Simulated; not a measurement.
# HgS2K2, r2SCAN: a self-consistent calculation at fixed positions

Program: an electronic-structure code (development build), plane waves with its own PAW datasets. The cell is a known structure type with other elements put in, at an estimated volume. It was generated, and needn't be a real material.

## Input

Lengths are in Å, energies in eV and positions fractional. Keys for the starting density, mixing and convergence are left out.

```yaml
crystal:
  lattice:
    - [0.0, 4.150912, 0.0]
    - [4.150912, 0.0, 0.0]
    - [2.075456, 2.075456, -7.398578]
  atoms:
    - { symbol: Hg, position: [0.0, 0.0, 0.0] }
    - { symbol: S, position: [0.1399, 0.1399, 0.7202] }
    - { symbol: S, position: [0.8601, 0.8601, 0.2798] }
    - { symbol: K, position: [0.3302, 0.3302, 0.3396] }
    - { symbol: K, position: [0.6698, 0.6698, 0.6604] }
kpoints:
  mp_grid: { grid: [5, 5, 3], shift: [0.5, 0.5, 0.0] }
magnetization:
  spin_polarized: false
scf:
  occupations: { method: fermi_dirac, width: 0.0417 }
  lower_state_search: "off"
hamiltonian:
  pseudopotentials: { kind: paw }
  xc: r2scan
basis:
  ecutwfc: 500
```

## Result

- Free energy: -18727.5829 eV per cell, -3745.5166 eV per atom (its zero depends on the PAW datasets)
- Energy extrapolated to zero smearing: -18727.5829 eV per cell
- Valence electrons: 50
- k-points at the start of the run: 24
- Spin: not polarised

Electrons near each atom are the smooth valence density's integral over a sphere (radii in Å: Hg 1.40, S 1.32, K 1.40). The spheres may overlap, only waves up to 11 Å⁻¹ are summed, and the values aren't ionic charges.

| Atom | Electrons |
|---|---|
| Hg 1 | 19.23 |
| S 2 | 5.79 |
| S 3 | 5.79 |
| K 4 | 7.94 |
| K 5 | 7.94 |

Long-wave Fourier components of the smooth valence density, as its integral over the cell times exp(-iG·r), in electrons:

| h k l | d, Å | Re | Im |
|---|---|---|---|
| 0 0 1 | 7.399 | 7.73 | 0.00 |
| 0 1 0 | 3.997 | 14.1 | 0.00 |
| 0 1 1 | 3.997 | 14.1 | 0.00 |
| 1 0 0 | 3.997 | 14.1 | 0.00 |
| 1 0 1 | 3.997 | 14.1 | 0.00 |
| 0 0 2 | 3.699 | 2.23 | 0.00 |
| 0 1 2 | 3.176 | 18.5 | 0.00 |
| 0 1 -1 | 3.176 | 18.5 | 0.00 |
| 1 0 2 | 3.176 | 18.5 | 0.00 |
| 1 0 -1 | 3.176 | 18.5 | 0.00 |
| 1 1 1 | 2.935 | 27.2 | 0.00 |
| 1 -1 0 | 2.935 | 27.2 | 0.00 |
| 1 1 0 | 2.728 | 5.67 | 0.00 |
| 1 1 2 | 2.728 | 5.67 | 0.00 |

This state isn't known to be the ground state.
